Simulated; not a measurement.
# Cs2Ag6Se4, PBE with spin-orbit coupling: a self-consistent calculation at fixed positions

Program: an electronic-structure code (development build), plane waves with its own PAW datasets. The cell is strained, with displaced atoms. It was generated, and needn't be a real material.

## Input

Lengths are in Å, energies in eV and positions fractional. Keys for the starting density, mixing and convergence are left out.

```yaml
crystal:
  lattice:
    - [-0.031483, 4.375763, 0.025484]
    - [8.249517, -2.247224, 0.037138]
    - [3.390028, -0.072983, -8.255964]
  atoms:
    - { symbol: Cs, position: [0.143044, 0.283712, 0.955321] }
    - { symbol: Cs, position: [0.876641, 0.735149, 0.042824] }
    - { symbol: Ag, position: [0.58711, 0.161147, 0.376114] }
    - { symbol: Ag, position: [0.46449, 0.837956, 0.621917] }
    - { symbol: Se, position: [0.528073, 0.057284, 0.777793] }
    - { symbol: Se, position: [0.476745, 0.979896, 0.231936] }
    - { symbol: Ag, position: [0.079036, 0.148845, 0.599508] }
    - { symbol: Ag, position: [0.921301, 0.873412, 0.4099] }
    - { symbol: Se, position: [0.220017, 0.393156, 0.310463] }
    - { symbol: Se, position: [0.826385, 0.603146, 0.684635] }
    - { symbol: Ag, position: [0.758667, 0.415725, 0.541649] }
    - { symbol: Ag, position: [0.341822, 0.640577, 0.456001] }
kpoints:
  mp_grid: { grid: [4, 3, 2], shift: [0.5, 0.5, 0.0] }
magnetization:
  noncollinear: true
  spin_orbit: true
scf:
  occupations: { method: fermi_dirac }
hamiltonian:
  pseudopotentials: { kind: paw_fr }
  xc: pbe
basis:
  ecutwfc: 420
```

## Result

- Free energy: -78788.4151 eV per cell, -6565.7013 eV per atom (its zero depends on the PAW datasets)
- Energy extrapolated to zero smearing: -78788.4134 eV per cell
- Valence electrons: 196
- k-points at the start of the run: 12
- Spin: spinor wavefunctions, with every site's spin moment under 0.01 μB

Electrons near each atom are the smooth valence density's integral over a sphere (radii in Å: Cs 1.40, Ag 1.40, Se 1.40). The spheres may overlap, only waves up to 11 Å⁻¹ are summed, and the values aren't ionic charges.

| Atom | Electrons |
|---|---|
| Cs 1 | 6.71 |
| Cs 2 | 6.70 |
| Ag 3 | 18.21 |
| Ag 4 | 18.14 |
| Se 5 | 15.02 |
| Se 6 | 15.20 |
| Ag 7 | 18.11 |
| Ag 8 | 18.17 |
| Se 9 | 14.98 |
| Se 10 | 15.15 |
| Ag 11 | 18.17 |
| Ag 12 | 18.14 |

Long-wave Fourier components of the smooth valence density, as the integral over the cell of the density times exp(-iG·r), in electrons:

| h k l | d, Å | Re | Im |
|---|---|---|---|
| 0 0 1 | 8.276 | -82.4 | 0.24 |
| 0 1 0 | 7.635 | 18.1 | -0.37 |
| 0 1 1 | 7.087 | -1.41 | -7.20 |
| 0 1 -1 | 4.789 | 10.1 | -1.70 |
| 0 1 2 | 4.391 | -9.96 | 12.2 |
| 1 -1 0 | 4.216 | -20.3 | 3.93 |
| 1 0 0 | 4.196 | -19.1 | 5.68 |
| 0 0 2 | 4.138 | 3.17 | 0.78 |
| 0 2 1 | 4.099 | 24.9 | -1.42 |
| 1 -1 -1 | 3.944 | -5.72 | -3.90 |
| 1 0 1 | 3.889 | -11.7 | -0.56 |
| 0 2 0 | 3.818 | 6.11 | -4.97 |
| 1 0 -1 | 3.612 | 18.5 | -10.4 |
| 1 -1 1 | 3.594 | 15.2 | -6.98 |

This state isn't known to be the ground state.
